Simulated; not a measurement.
# S2TlCo2, PBE: a self-consistent calculation at fixed positions

Program: an electronic-structure code (development build), plane waves with its own PAW datasets. The cell is strained, with displaced atoms. It was generated, and needn't be a real material.

## Input

Lengths are in Å, energies in eV and positions fractional. Keys for the starting density, mixing and convergence are left out.

```yaml
crystal:
  lattice:
    - [0.009866, 3.825035, 0.058794]
    - [3.706377, 0.009866, 0.009794]
    - [1.841162, 1.815641, -6.804582]
  atoms:
    - { symbol: S, position: [0.355584, 0.364934, 0.317725] }
    - { symbol: S, position: [0.695839, 0.670259, 0.68969] }
    - { symbol: Tl, position: [0.023554, 0.983445, 0.005251] }
    - { symbol: Co, position: [0.829641, 0.269289, 0.494651] }
    - { symbol: Co, position: [0.322337, 0.724019, 0.502772] }
kpoints:
  mp_grid: { grid: [5, 5, 3], shift: [0.0, 0.5, 0.0] }
magnetization:
  spin_polarized: false
scf:
  occupations: { method: cold, width: 0.0395 }
  lower_state_search: "off"
hamiltonian:
  pseudopotentials: { kind: paw }
  xc: pbe
basis:
  ecutwfc: 420
```

## Result

- Free energy: -23501.7003 eV per cell, -4700.3401 eV per atom (its zero depends on the PAW datasets)
- Energy extrapolated to zero smearing: -23501.6997 eV per cell
- Valence electrons: 59
- k-points at the start of the run: 38
- Spin: not polarised

Electrons near each atom are the smooth valence density's integral over a sphere (radii in Å: S 1.32, Tl 1.40, Co 1.39). The spheres may overlap, only waves up to 11 Å⁻¹ are summed, and the values aren't ionic charges.

| Atom | Electrons |
|---|---|
| S 1 | 5.63 |
| S 2 | 5.47 |
| Tl 3 | 11.15 |
| Co 4 | 17.05 |
| Co 5 | 17.08 |

Long-wave Fourier components of the smooth valence density, as the integral over the cell of the density times exp(-iG·r), in electrons:

| h k l | d, Å | Re | Im |
|---|---|---|---|
| 0 0 1 | 6.836 | -24.6 | -0.53 |
| 1 0 0 | 3.712 | 5.53 | -0.98 |
| 1 0 1 | 3.654 | 4.02 | -0.72 |
| 0 1 0 | 3.582 | 0.35 | 1.18 |
| 0 1 1 | 3.573 | 7.78 | 1.13 |
| 0 0 2 | 3.418 | 30.1 | 0.13 |
| 1 0 -1 | 2.974 | 10.7 | -0.90 |
| 1 0 2 | 2.887 | 10.4 | -2.05 |
| 0 1 -1 | 2.883 | 15.3 | 0.54 |
| 0 1 2 | 2.869 | 8.90 | -0.58 |
| 1 1 1 | 2.668 | -11.1 | 8.49 |
| 1 -1 0 | 2.655 | -10.6 | 9.53 |
| 1 1 0 | 2.507 | 24.2 | -9.73 |
| 1 -1 -1 | 2.489 | 23.3 | -12.1 |

This state isn't known to be the ground state. Spin polarisation was switched off, and a magnetic state may lie much lower.
